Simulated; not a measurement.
# Ba2WNiO6, a composed functional: a self-consistent calculation at fixed positions

Program: an electronic-structure code (development build), plane waves with its own PAW datasets. The cell is strained, with displaced atoms. It was generated, and needn't be a real material.

## Input

Lengths are in Å, energies in eV and positions fractional. Keys for the starting density, mixing and convergence are left out.

```yaml
crystal:
  lattice:
    - [-0.207777, 3.981297, 3.847561]
    - [3.891023, -0.211126, 3.85091]
    - [3.797209, 3.890833, -0.117312]
  atoms:
    - { symbol: Ba, position: [0.258743, 0.248839, 0.257037] }
    - { symbol: Ba, position: [0.743655, 0.74244, 0.752469] }
    - { symbol: W, position: [0.003093, 0.003989, 0.981751] }
    - { symbol: Ni, position: [0.510253, 0.482486, 0.509177] }
    - { symbol: O, position: [0.750427, 0.252025, 0.236879] }
    - { symbol: O, position: [0.262609, 0.754786, 0.243575] }
    - { symbol: O, position: [0.250678, 0.74916, 0.750256] }
    - { symbol: O, position: [0.761844, 0.249359, 0.746569] }
    - { symbol: O, position: [0.237431, 0.243723, 0.763449] }
    - { symbol: O, position: [0.758346, 0.754143, 0.23157] }
kpoints:
  mp_grid: { grid: [2, 2, 2], shift: [0, 0, 0] }
magnetization:
  spin_polarized: false
scf:
  occupations: { method: fermi_dirac, width: 0.1256 }
hamiltonian:
  pseudopotentials: { kind: paw }
  xc: { exchange: pbesol, correlation: pbesol, exx: { coeff: 0.121 } }
basis:
  ecutwfc: 420
```

## Result

The hybrid ran on the mesh above. Its free energy and density were then corrected to a 4×4×4 mesh, by adding the change that a PBEsol run showed between the two meshes.

- Free energy: -31211.4735 eV per cell, -3121.1473 eV per atom (its zero depends on the PAW datasets)
- Valence electrons: 88
- k-points at the start of the run: 8
- Spin: not polarised

Electrons near each atom are the smooth valence density's integral over a sphere (radii in Å: Ba 1.40, W 1.40, Ni 1.38, O 0.95). The spheres may overlap, only waves up to 11 Å⁻¹ are summed, and the values aren't ionic charges.

| Atom | Electrons |
|---|---|
| Ba 1 | 7.45 |
| Ba 2 | 7.46 |
| W 3 | 13.36 |
| Ni 4 | 18.04 |
| O 5 | 5.72 |
| O 6 | 5.66 |
| O 7 | 5.73 |
| O 8 | 5.75 |
| O 9 | 5.79 |
| O 10 | 5.73 |

Long-wave Fourier components of the smooth valence density, as its integral over the cell times exp(-iG·r), in electrons:

| h k l | d, Å | Re | Im |
|---|---|---|---|
| 0 1 0 | 4.689 | -5.26 | -1.93 |
| 1 0 0 | 4.687 | -5.43 | 0.82 |
| 0 0 1 | 4.551 | -4.19 | 1.98 |
| 1 1 1 | 4.372 | -4.54 | 0.82 |
| 1 0 1 | 4.031 | 23.8 | 0.60 |
| 0 1 1 | 3.938 | 23.9 | 1.66 |
| 1 1 0 | 3.905 | 24.0 | -1.12 |
| 1 -1 0 | 2.931 | 17.7 | -1.89 |
| 0 1 -1 | 2.851 | 17.2 | 1.70 |
| 1 0 -1 | 2.817 | 17.2 | -1.37 |
| 2 1 1 | 2.761 | 16.7 | 0.23 |
| 1 2 1 | 2.731 | 16.4 | 0.44 |
| 1 1 2 | 2.716 | 16.2 | 0.11 |
| 1 -1 1 | 2.487 | -6.61 | 3.55 |

This state isn't known to be the ground state.
